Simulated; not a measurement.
# Au2AgZnTe8, r2SCAN: a self-consistent calculation at fixed positions

Program: an electronic-structure code (development build), plane waves with its own PAW datasets. The cell is a crystal's, with a point defect. It was generated, and needn't be a real material.

## Input

Lengths are in Å, energies in eV and positions fractional. Keys for the starting density, mixing and convergence are left out.

```yaml
crystal:
  lattice:
    - [-3.153001, -0.07273, 8.450479]
    - [-0.06275, 4.538182, -0.062658]
    - [-9.029344, 0.125221, 0.052247]
  atoms:
    - { symbol: Au, position: [0.005716, 0.053205, 0.992412] }
    - { symbol: Au, position: [0.496857, 0.016302, 0.497061] }
    - { symbol: Ag, position: [0.243117, 0.487341, 0.253682] }
    - { symbol: Zn, position: [0.763354, 0.531781, 0.752975] }
    - { symbol: Te, position: [0.999561, 0.012987, 0.715188] }
    - { symbol: Te, position: [0.502693, 0.016066, 0.790518] }
    - { symbol: Te, position: [0.993238, 0.951356, 0.303293] }
    - { symbol: Te, position: [0.510958, 0.971202, 0.198287] }
    - { symbol: Te, position: [0.221263, 0.415077, 0.954267] }
    - { symbol: Te, position: [0.232795, 0.439429, 0.58085] }
    - { symbol: Te, position: [0.783222, 0.580059, 0.018127] }
    - { symbol: Te, position: [0.736055, 0.608406, 0.448094] }
kpoints:
  mp_grid: { grid: [2, 4, 2], shift: [0.0, 0.5, 0.0] }
magnetization:
  spin_polarized: false
scf:
  occupations: { method: fermi_dirac }
  lower_state_search: "off"
hamiltonian:
  pseudopotentials: { kind: paw }
  xc: r2scan
basis:
  ecutwfc: 500
```

## Result

- Free energy: -93214.6553 eV per cell, -7767.8879 eV per atom (its zero depends on the PAW datasets)
- Energy extrapolated to zero smearing: -93214.5757 eV per cell
- Valence electrons: 197
- k-points at the start of the run: 8
- Spin: not polarised

Electrons near each atom are the smooth valence density's integral over a sphere (radii in Å: Au 1.40, Ag 1.40, Zn 1.40, Te 1.40). The spheres may overlap, only waves up to 11 Å⁻¹ are summed, and the values aren't ionic charges.

| Atom | Electrons |
|---|---|
| Au 1 | 18.06 |
| Au 2 | 17.85 |
| Ag 3 | 17.94 |
| Zn 4 | 11.08 |
| Te 5 | 14.14 |
| Te 6 | 14.02 |
| Te 7 | 14.08 |
| Te 8 | 14.01 |
| Te 9 | 14.12 |
| Te 10 | 14.02 |
| Te 11 | 14.06 |
| Te 12 | 14.04 |

Long-wave Fourier components of the smooth valence density, as its integral over the cell times exp(-iG·r), in electrons:

| h k l | d, Å | Re | Im |
|---|---|---|---|
| 0 0 1 | 8.437 | 2.09 | -0.43 |
| 1 0 0 | 8.430 | 7.63 | -5.80 |
| 1 0 1 | 7.428 | 13.7 | 2.83 |
| 1 0 -1 | 5.122 | 32.0 | -2.85 |
| 0 1 0 | 4.536 | 9.97 | 0.64 |
| 1 0 2 | 4.460 | -5.58 | 12.0 |
| 2 0 1 | 4.457 | -0.67 | 5.43 |
| 0 0 2 | 4.219 | 1.53 | 4.85 |
| 2 0 0 | 4.215 | 6.56 | -5.11 |
| 0 1 1 | 4.056 | 9.21 | -3.88 |
| 1 -1 0 | 4.041 | 19.3 | 10.4 |
| 1 1 0 | 3.949 | -32.5 | 5.32 |
| 0 1 -1 | 3.937 | -12.8 | -9.90 |
| 1 1 1 | 3.883 | 25.6 | -9.11 |

This state isn't known to be the ground state.
